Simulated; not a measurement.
# I2, r2SCAN with spin-orbit coupling: a self-consistent calculation at fixed positions

Program: an electronic-structure code (development build), plane waves with its own PAW datasets. The cell is a known structure type with other elements put in, at an estimated volume. It was generated, and needn't be a real material.

## Input

Lengths are in Å, energies in eV and positions fractional. Keys for the starting density, mixing and convergence are left out.

```yaml
crystal:
  lattice:
    - [3.780417, 0.0, 0.0]
    - [-1.890208, 3.27394, 0.0]
    - [0.0, 0.0, 6.044832]
  atoms:
    - { symbol: I, position: [0.33333, 0.66667, 0.25] }
    - { symbol: I, position: [0.66666, 0.33333, 0.75] }
kpoints:
  mp_grid: { grid: [6, 6, 3], shift: [0.0, 0.0, 0.5] }
magnetization:
  noncollinear: true
  spin_orbit: true
scf:
  occupations: { method: fermi_dirac }
hamiltonian:
  pseudopotentials: { kind: paw_fr }
  xc: r2scan
basis:
  ecutwfc: 500
```

## Result

- Free energy: -15031.2111 eV per cell, -7515.6055 eV per atom (its zero depends on the PAW datasets)
- Energy extrapolated to zero smearing: -15031.1484 eV per cell
- Valence electrons: 34
- k-points at the start of the run: 14
- Spin: spinor wavefunctions, with every site's spin moment under 0.01 μB

Electrons near each atom are the smooth valence density's integral over a sphere (radii in Å: I 1.40). The spheres may overlap, only waves up to 11 Å⁻¹ are summed, and the values aren't ionic charges.

| Atom | Electrons |
|---|---|
| I 1 | 14.88 |
| I 2 | 14.88 |

Long-wave Fourier components of the smooth valence density, as its integral over the cell times exp(-iG·r), in electrons:

| h k l | d, Å | Re | Im |
|---|---|---|---|
| 0 1 0 | 3.274 | -10.8 | 0.00 |
| 1 0 0 | 3.274 | -10.8 | 0.00 |
| 1 -1 0 | 3.274 | -10.8 | 0.00 |
| 0 0 2 | 3.022 | -20.2 | 0.00 |
| 0 1 1 | 2.879 | 16.8 | 0.00 |
| 0 1 -1 | 2.879 | -16.8 | 0.00 |
| 1 0 1 | 2.879 | -16.8 | 0.00 |
| 1 0 -1 | 2.879 | 16.8 | 0.00 |
| 1 -1 1 | 2.879 | 16.8 | 0.00 |
| 1 -1 -1 | 2.879 | -16.8 | 0.00 |
| 0 1 2 | 2.221 | 7.38 | 0.00 |
| 0 1 -2 | 2.221 | 7.38 | 0.00 |
| 1 0 2 | 2.221 | 7.38 | 0.00 |
| 1 0 -2 | 2.221 | 7.38 | 0.00 |

This state isn't known to be the ground state.
